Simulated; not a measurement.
# S4Nb2, PBE +U: a self-consistent calculation at fixed positions

Program: an electronic-structure code (development build), plane waves with its own PAW datasets. The cell matches entry 1538044 of the Crystallography Open Database, at 0.974 times its volume per atom.

## Input

Lengths are in Å, energies in eV and positions fractional. Keys for the starting density, mixing and convergence are left out.

```yaml
crystal:
  lattice:
    - [0.0, 1.90604588, 11.76460713]
    - [3.30136211, 0.0, 0.0]
    - [0.0, -1.90604588, 5.88230357]
  atoms:
    - { symbol: S, position: [0.25, 0.0, 0.25] }
    - { symbol: S, position: [0.75, 0.5, 0.25] }
    - { symbol: S, position: [0.25, 0.5, 0.75] }
    - { symbol: S, position: [0.75, 0.0, 0.75] }
    - { symbol: Nb, position: [0.0, 0.0, 0.0], spin: 1, spin_axis: [-0.45985, -0.09891, 0.88247] }
    - { symbol: Nb, position: [0.5, 0.5, 0.0], spin: 1, spin_axis: [0.73352, -0.64834, -0.204] }
kpoints:
  mp_grid: { grid: [4, 5, 6], shift: [0.5, 0.5, 0.5] }
magnetization:
  noncollinear: true
  spin_orbit: false
scf:
  occupations: { method: gaussian, width: 0.0889 }
hamiltonian:
  pseudopotentials: { kind: paw }
  xc: pbe
  hubbard:
    projectors: all-electron-ortho-atomic
    sites: [{ species: Nb, l: d, u_eff: 3.93 }]
basis:
  ecutwfc: 420
```

## Result

- Free energy: -12709.0961 eV per cell, -2118.1827 eV per atom (its zero depends on the PAW datasets)
- Energy extrapolated to zero smearing: -12709.0931 eV per cell
- Valence electrons: 50
- k-points at the start of the run: 60
- Spin: spinor wavefunctions
- Total spin moment of the cell: about (0.4, -1.1, 1.0) μB

Electrons near each atom are the smooth valence density's integral over a sphere (radii in Å: S 1.32, Nb 1.40). The spheres may overlap, only waves up to 11 Å⁻¹ are summed, and the values aren't ionic charges. The spin moments are the program's own, under a smooth weight round each atom that overlaps its neighbours', so an atom can show some of a neighbour's spin and they needn't add up to the total.

| Atom | Electrons | Spin moment (x, y, z), μB |
|---|---|---|
| S 1 | 5.56 | 0.00, 0.00, 0.00 |
| S 2 | 5.56 | 0.00, 0.00, 0.00 |
| S 3 | 5.56 | 0.00, 0.00, 0.00 |
| S 4 | 5.56 | 0.00, 0.00, 0.00 |
| Nb 5 | 11.66 | 0.14, -0.38, 0.34 |
| Nb 6 | 11.66 | 0.14, -0.38, 0.34 |

Eigenvalues of the Hubbard occupation matrices (spin and orbital together):

- Nb 5 4d: 0.23 0.26 0.26 0.43 0.43 0.43 0.43 0.52 0.53 0.56
- Nb 6 4d: 0.23 0.26 0.26 0.43 0.43 0.43 0.43 0.52 0.53 0.56

Long-wave Fourier components of the smooth valence density, as the integral over the cell of the density times exp(-iG·r), in electrons:

| h k l | d, Å | Re | Im |
|---|---|---|---|
| 2 0 1 | 5.882 | 21.3 | 0.00 |
| 4 0 2 | 2.941 | 2.98 | 0.00 |
| 0 0 1 | 2.822 | 12.6 | 0.00 |
| 1 1 0 | 2.822 | 12.6 | 0.00 |
| 1 -1 0 | 2.822 | 12.6 | 0.00 |
| 2 0 0 | 2.720 | 3.24 | 0.00 |
| 1 1 1 | 2.720 | 3.23 | 0.00 |
| 1 -1 1 | 2.720 | 3.23 | 0.00 |
| 2 0 2 | 2.399 | 16.5 | 0.00 |
| 3 1 1 | 2.399 | 16.6 | 0.00 |
| 3 -1 1 | 2.399 | 16.6 | 0.00 |
| 4 0 1 | 2.222 | 8.71 | 0.00 |
| 3 1 2 | 2.222 | 8.69 | 0.00 |
| 3 -1 2 | 2.222 | 8.69 | 0.00 |

This state isn't known to be the ground state.
